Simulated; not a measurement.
# Ag6Ga6Se12, r2SCAN: a self-consistent calculation at fixed positions

Program: an electronic-structure code (development build), plane waves with its own PAW datasets. The cell is a slab in vacuum. It was generated, and needn't be a real material.

## Input

Lengths are in Å, energies in eV and positions fractional. Keys for the starting density, mixing and convergence are left out.

```yaml
crystal:
  lattice:
    - [6.166447, 0.0, 0.0]
    - [2.998148, -5.950127, 0.0]
    - [0.0, 0.0, 31.84901253]
  atoms:
    - { symbol: Ag, position: [0.878738, 0.256901, 0.34684979] }
    - { symbol: Ag, position: [0.632592, 0.732998, 0.50641704] }
    - { symbol: Ag, position: [0.416114, 0.195255, 0.66469709] }
    - { symbol: Ag, position: [0.563058, 0.896897, 0.38396932] }
    - { symbol: Ag, position: [0.322884, 0.365363, 0.54813369] }
    - { symbol: Ag, position: [0.119301, 0.816995, 0.70222542] }
    - { symbol: Ga, position: [0.477402, 0.032225, 0.26688426] }
    - { symbol: Ga, position: [0.254724, 0.479711, 0.42810647] }
    - { symbol: Ga, position: [0.040169, 0.956207, 0.5888954] }
    - { symbol: Ga, position: [0.18654, 0.635585, 0.30684335] }
    - { symbol: Ga, position: [0.958466, 0.101681, 0.46584868] }
    - { symbol: Ga, position: [0.694261, 0.589001, 0.6276186] }
    - { symbol: Se, position: [0.151035, 0.218634, 0.4090061] }
    - { symbol: Se, position: [0.925929, 0.676164, 0.57129058] }
    - { symbol: Se, position: [0.686449, 0.160402, 0.73311575] }
    - { symbol: Se, position: [0.42962, 0.55463, 0.36532984] }
    - { symbol: Se, position: [0.20869, 0.050987, 0.52519462] }
    - { symbol: Se, position: [0.967297, 0.513316, 0.68866055] }
    - { symbol: Se, position: [0.805033, 0.926551, 0.3209654] }
    - { symbol: Se, position: [0.551686, 0.392913, 0.48133291] }
    - { symbol: Se, position: [0.319768, 0.876821, 0.64102642] }
    - { symbol: Se, position: [0.141157, 0.317529, 0.28898835] }
    - { symbol: Se, position: [0.904837, 0.795335, 0.4446356] }
    - { symbol: Se, position: [0.659172, 0.276753, 0.60713238] }
kpoints:
  mp_grid: { grid: [3, 3, 1], shift: [0.0, 0.5, 0.0] }
magnetization:
  spin_polarized: false
scf:
  occupations: { method: fermi_dirac }
  lower_state_search: "off"
hamiltonian:
  pseudopotentials: { kind: paw }
  xc: r2scan
efield:
  axis: 3
  dipole_correction: true
basis:
  ecutwfc: 500
```

## Result

- Free energy: -134107.7637 eV per cell, -5587.8235 eV per atom (its zero depends on the PAW datasets)
- Energy extrapolated to zero smearing: -134107.6124 eV per cell
- Valence electrons: 384
- k-points at the start of the run: 5
- Spin: not polarised

Electrons near each atom are the smooth valence density's integral over a sphere (radii in Å: Ag 1.40, Ga 1.40, Se 1.40). The spheres may overlap, only waves up to 11 Å⁻¹ are summed, and the values aren't ionic charges.

| Atom | Electrons |
|---|---|
| Ag 1 | 18.12 |
| Ag 2 | 18.04 |
| Ag 3 | 18.05 |
| Ag 4 | 18.04 |
| Ag 5 | 18.14 |
| Ag 6 | 17.98 |
| Ga 7 | 11.98 |
| Ga 8 | 12.45 |
| Ga 9 | 12.24 |
| Ga 10 | 12.15 |
| Ga 11 | 12.19 |
| Ga 12 | 12.26 |
| Se 13 | 15.32 |
| Se 14 | 15.20 |
| Se 15 | 14.70 |
| Se 16 | 15.19 |
| Se 17 | 15.18 |
| Se 18 | 14.91 |
| Se 19 | 15.20 |
| Se 20 | 15.17 |
| Se 21 | 15.35 |
| Se 22 | 15.26 |
| Se 23 | 15.23 |
| Se 24 | 15.23 |

Long-wave Fourier components of the smooth valence density, as its integral over the cell times exp(-iG·r), in electrons:

| h k l | d, Å | Re | Im |
|---|---|---|---|
| 0 0 1 | 31.849 | -253 | 0.01 |
| 0 0 2 | 15.925 | 14.5 | 0.31 |
| 0 0 3 | 10.616 | 84.3 | -0.08 |
| 0 0 4 | 7.962 | -19.4 | -1.21 |
| 0 0 5 | 6.370 | -44.3 | 2.46 |
| 0 1 0 | 5.950 | 12.6 | -13.7 |
| 0 1 1 | 5.849 | -7.10 | 2.89 |
| 0 1 -1 | 5.849 | 7.45 | 2.43 |
| 0 1 2 | 5.574 | -7.44 | 10.7 |
| 0 1 -2 | 5.574 | -22.6 | 10.3 |
| 1 0 0 | 5.507 | 5.25 | -11.9 |
| 1 1 0 | 5.443 | -10.5 | 26.6 |
| 1 0 1 | 5.426 | -7.12 | 5.65 |
| 1 0 -1 | 5.426 | 5.08 | 8.39 |

This state isn't known to be the ground state.
